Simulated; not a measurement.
# F4Ga2Nb2, HSE06: a self-consistent calculation at fixed positions

Program: an electronic-structure code (development build), plane waves with its own PAW datasets. The cell is a known structure type with other elements put in, at an estimated volume. It was generated, and needn't be a real material.

## Input

Lengths are in Å, energies in eV and positions fractional. Keys for the starting density, mixing and convergence are left out.

```yaml
crystal:
  lattice:
    - [3.18355, 0.0, 0.0]
    - [-1.591775, 2.75704, 0.0]
    - [0.0, 0.0, 13.061478]
  atoms:
    - { symbol: F, position: [0.3333, 0.6667, 0.0792] }
    - { symbol: F, position: [0.6666, 0.3333, 0.5792] }
    - { symbol: F, position: [0.3333, 0.6667, 0.4208] }
    - { symbol: F, position: [0.6667, 0.3334, 0.9208] }
    - { symbol: Ga, position: [0.0, 0.0, 0.0] }
    - { symbol: Ga, position: [0.0, 0.0, 0.5] }
    - { symbol: Nb, position: [0.3333, 0.6667, 0.25] }
    - { symbol: Nb, position: [0.6666, 0.3333, 0.75] }
kpoints:
  mp_grid: { grid: [4, 4, 1], shift: [0, 0, 0] }
magnetization:
  spin_polarized: false
scf:
  occupations: { method: fermi_dirac }
hamiltonian:
  pseudopotentials: { kind: paw }
  xc: hse06
basis:
  ecutwfc: 420
```

## Result

The hybrid ran on the mesh above. Its free energy and density were then corrected to a 6×6×2 mesh, by adding the change that a PBE run showed between the two meshes.

- Free energy: -19901.4860 eV per cell, -2487.6857 eV per atom (its zero depends on the PAW datasets)
- Valence electrons: 80
- k-points at the start of the run: 10
- Spin: not polarised

Electrons near each atom are the smooth valence density's integral over a sphere (radii in Å: F 0.96, Ga 1.40, Nb 1.40). The spheres may overlap, only waves up to 11 Å⁻¹ are summed, and the values aren't ionic charges.

| Atom | Electrons |
|---|---|
| F 1 | 6.81 |
| F 2 | 6.81 |
| F 3 | 6.81 |
| F 4 | 6.81 |
| Ga 5 | 12.13 |
| Ga 6 | 12.13 |
| Nb 7 | 11.07 |
| Nb 8 | 11.07 |

Long-wave Fourier components of the smooth valence density, as its integral over the cell times exp(-iG·r), in electrons:

| h k l | d, Å | Re | Im |
|---|---|---|---|
| 0 0 2 | 6.531 | 15.5 | 0.00 |
| 0 0 4 | 3.265 | 24.7 | 0.00 |
| 0 1 0 | 2.757 | 1.02 | 0.00 |
| 1 0 0 | 2.757 | 1.02 | 0.00 |
| 1 -1 0 | 2.757 | 1.01 | -0.01 |
| 0 1 1 | 2.698 | 18.5 | 0.00 |
| 0 1 -1 | 2.698 | -18.5 | 0.00 |
| 1 0 1 | 2.698 | -18.4 | 0.00 |
| 1 0 -1 | 2.698 | 18.5 | 0.01 |
| 1 -1 1 | 2.698 | 18.5 | 0.01 |
| 1 -1 -1 | 2.698 | -18.5 | -0.01 |
| 0 1 2 | 2.540 | 16.5 | 0.00 |
| 0 1 -2 | 2.540 | 16.5 | 0.00 |
| 1 0 2 | 2.540 | 16.5 | 0.00 |

This state isn't known to be the ground state.
